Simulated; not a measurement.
# K2PdCl6, PBEsol: a self-consistent calculation at fixed positions

Program: an electronic-structure code (development build), plane waves with its own PAW datasets. The cell is a crystal's, with a point defect. It was generated, and needn't be a real material.

## Input

Lengths are in Å, energies in eV and positions fractional. Keys for the starting density, mixing and convergence are left out.

```yaml
crystal:
  lattice:
    - [0.034441, 4.910507, 5.015013]
    - [4.992196, -0.000871, 5.050326]
    - [5.013662, 4.967286, -0.022337]
  atoms:
    - { symbol: K, position: [0.245284, 0.256497, 0.24624] }
    - { symbol: K, position: [0.741317, 0.757079, 0.749505] }
    - { symbol: Pd, position: [0.004708, 0.007356, 0.990067] }
    - { symbol: Cl, position: [0.768719, 0.234398, 0.232785] }
    - { symbol: Cl, position: [0.234645, 0.758196, 0.247423] }
    - { symbol: Cl, position: [0.237969, 0.76751, 0.763219] }
    - { symbol: Cl, position: [0.763777, 0.23713, 0.769737] }
    - { symbol: Cl, position: [0.228197, 0.236329, 0.768419] }
    - { symbol: Cl, position: [0.759141, 0.775132, 0.234687] }
kpoints:
  mp_grid: { grid: [3, 3, 3], shift: [0.5, 0.0, 0.0] }
magnetization:
  spin_polarized: false
scf:
  occupations: { method: fermi_dirac }
  lower_state_search: "off"
hamiltonian:
  pseudopotentials: { kind: paw }
  xc: pbesol
basis:
  ecutwfc: 420
```

## Result

- Free energy: -16313.9456 eV per cell, -1812.6606 eV per atom (its zero depends on the PAW datasets)
- Energy extrapolated to zero smearing: -16313.9446 eV per cell
- Valence electrons: 78
- k-points at the start of the run: 14
- Spin: not polarised

Electrons near each atom are the smooth valence density's integral over a sphere (radii in Å: K 1.40, Pd 1.40, Cl 1.28). The spheres may overlap, only waves up to 11 Å⁻¹ are summed, and the values aren't ionic charges.

| Atom | Electrons |
|---|---|
| K 1 | 7.78 |
| K 2 | 7.78 |
| Pd 3 | 17.47 |
| Cl 4 | 6.16 |
| Cl 5 | 6.14 |
| Cl 6 | 6.17 |
| Cl 7 | 6.19 |
| Cl 8 | 6.19 |
| Cl 9 | 6.14 |

Long-wave Fourier components of the smooth valence density, as the integral over the cell of the density times exp(-iG·r), in electrons:

| h k l | d, Å | Re | Im |
|---|---|---|---|
| 0 0 1 | 5.800 | 19.0 | 0.88 |
| 0 1 0 | 5.766 | 19.1 | -0.73 |
| 1 1 1 | 5.765 | 19.3 | -0.28 |
| 1 0 0 | 5.712 | 18.7 | -0.44 |
| 1 1 0 | 5.044 | 12.3 | -1.26 |
| 0 1 1 | 4.986 | 12.2 | -0.35 |
| 1 0 1 | 4.939 | 12.1 | 0.49 |
| 1 2 1 | 3.550 | 16.0 | -0.75 |
| 0 1 -1 | 3.549 | 15.8 | -2.57 |
| 1 0 -1 | 3.541 | 15.9 | -0.50 |
| 1 1 2 | 3.529 | 15.9 | 1.56 |
| 2 1 1 | 3.509 | 15.8 | -0.26 |
| 1 -1 0 | 3.489 | 15.7 | 2.01 |
| 1 1 -1 | 3.043 | 9.91 | -1.63 |

This state isn't known to be the ground state.
